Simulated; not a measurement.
# V2PrAl2, PBEsol +U: a self-consistent calculation at fixed positions

Program: an electronic-structure code (development build), plane waves with its own PAW datasets. The cell is a known structure type with other elements put in, at an estimated volume. It was generated, and needn't be a real material.

## Input

Lengths are in Å, energies in eV and positions fractional. Keys for the starting density, mixing and convergence are left out.

```yaml
crystal:
  lattice:
    - [0.0, 4.133348, 0.0]
    - [4.133348, 0.0, 0.0]
    - [2.066674, 2.066674, -5.376971]
  atoms:
    - { symbol: V, position: [0.3798, 0.3798, 0.2404] }
    - { symbol: V, position: [0.6202, 0.6202, 0.7596] }
    - { symbol: Pr, position: [0.0, 0.0, 0.0] }
    - { symbol: Al, position: [0.75, 0.25, 0.5] }
    - { symbol: Al, position: [0.25, 0.75, 0.5] }
kpoints:
  mp_grid: { grid: [5, 5, 4], shift: [0.0, 0.0, 0.5] }
magnetization:
  spin_polarized: false
scf:
  occupations: { method: fermi_dirac }
hamiltonian:
  pseudopotentials: { kind: paw }
  xc: pbesol
  hubbard:
    projectors: all-electron-ortho-atomic
    sites: [{ species: V, l: d, u_eff: 5.74 }]
basis:
  ecutwfc: 420
```

## Result

- Free energy: -13647.3290 eV per cell, -2729.4658 eV per atom (its zero depends on the PAW datasets)
- Energy extrapolated to zero smearing: -13647.1053 eV per cell
- Valence electrons: 45
- k-points at the start of the run: 50 (the crystal's symmetry wasn't imposed)
- Spin: not polarised

Electrons near each atom are the smooth valence density's integral over a sphere (radii in Å: V 1.40, Pr 1.40, Al 1.40). The spheres may overlap, only waves up to 11 Å⁻¹ are summed, and the values aren't ionic charges.

| Atom | Electrons |
|---|---|
| V 1 | 12.29 |
| V 2 | 12.29 |
| Pr 3 | 10.46 |
| Al 4 | 2.50 |
| Al 5 | 2.46 |

Eigenvalues of the Hubbard occupation matrices (for one spin):

- V 1 3d: 0.09 0.12 0.13 0.78 0.79
- V 2 3d: 0.09 0.12 0.13 0.78 0.79

Long-wave Fourier components of the smooth valence density, as its integral over the cell times exp(-iG·r), in electrons:

| h k l | d, Å | Re | Im |
|---|---|---|---|
| 0 0 1 | 5.377 | 7.30 | 0.00 |
| 0 1 0 | 3.858 | -6.65 | -0.02 |
| 0 1 1 | 3.858 | -6.65 | 0.02 |
| 1 0 0 | 3.858 | -6.65 | 0.02 |
| 1 0 1 | 3.858 | -6.65 | -0.02 |
| 1 1 1 | 2.923 | 20.7 | 0.00 |
| 1 -1 0 | 2.923 | 20.7 | 0.00 |
| 0 1 2 | 2.708 | 14.5 | 0.02 |
| 0 1 -1 | 2.708 | 14.5 | -0.02 |
| 1 0 2 | 2.708 | 14.5 | -0.02 |
| 1 0 -1 | 2.708 | 14.5 | 0.02 |
| 0 0 2 | 2.688 | -9.85 | 0.00 |
| 1 1 0 | 2.568 | 5.55 | 0.00 |
| 1 1 2 | 2.568 | 5.56 | 0.00 |

This state isn't known to be the ground state.
